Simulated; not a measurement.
# Br2Mg, r2SCAN: a self-consistent calculation at fixed positions

Program: an electronic-structure code (development build), plane waves with its own PAW datasets. The cell is a known structure type with other elements put in, at an estimated volume. It was generated, and needn't be a real material.

## Input

Lengths are in Å, energies in eV and positions fractional. Keys for the starting density, mixing and convergence are left out.

```yaml
crystal:
  lattice:
    - [1.878179, 3.2531, 0.0]
    - [-1.878179, 3.2531, 0.0]
    - [0.0, -2.16873, 6.126499]
  atoms:
    - { symbol: Br, position: [0.273, 0.273, 0.819] }
    - { symbol: Br, position: [0.727, 0.727, 0.181] }
    - { symbol: Mg, position: [0.0, 0.0, 0.0] }
kpoints:
  mp_grid: { grid: [6, 6, 3], shift: [0.5, 0.5, 0.0] }
magnetization:
  spin_polarized: false
scf:
  occupations: { method: fermi_dirac, width: 0.012 }
  lower_state_search: "off"
hamiltonian:
  pseudopotentials: { kind: paw }
  xc: r2scan
basis:
  ecutwfc: 500
```

## Result

- Free energy: -7515.7630 eV per cell, -2505.2543 eV per atom (its zero depends on the PAW datasets)
- Energy extrapolated to zero smearing: -7515.7630 eV per cell
- Valence electrons: 24
- k-points at the start of the run: 33
- Spin: not polarised

Electrons near each atom are the smooth valence density's integral over a sphere (radii in Å: Br 1.40, Mg 1.40). The spheres may overlap, only waves up to 11 Å⁻¹ are summed, and the values aren't ionic charges.

| Atom | Electrons |
|---|---|
| Br 1 | 6.35 |
| Br 2 | 6.35 |
| Mg 3 | 9.53 |

Long-wave Fourier components of the smooth valence density, as the integral over the cell of the density times exp(-iG·r), in electrons:

| h k l | d, Å | Re | Im |
|---|---|---|---|
| 0 0 1 | 6.127 | 13.6 | 0.00 |
| 1 0 0 | 3.203 | 6.32 | 0.00 |
| 0 1 0 | 3.203 | 6.32 | 0.00 |
| 1 1 -1 | 3.203 | 6.32 | 0.00 |
| 1 0 -1 | 3.067 | 1.30 | 0.00 |
| 0 1 -1 | 3.067 | 1.30 | 0.00 |
| 1 1 0 | 3.067 | 1.30 | 0.00 |
| 0 0 2 | 3.063 | 3.40 | 0.00 |
| 0 1 1 | 2.655 | 10.5 | 0.00 |
| 1 0 1 | 2.655 | 10.5 | 0.00 |
| 1 1 -2 | 2.655 | 10.5 | 0.00 |
| 0 1 -2 | 2.436 | 3.99 | 0.00 |
| 1 0 -2 | 2.436 | 3.99 | 0.00 |
| 1 1 1 | 2.436 | 3.99 | 0.00 |

This state isn't known to be the ground state.
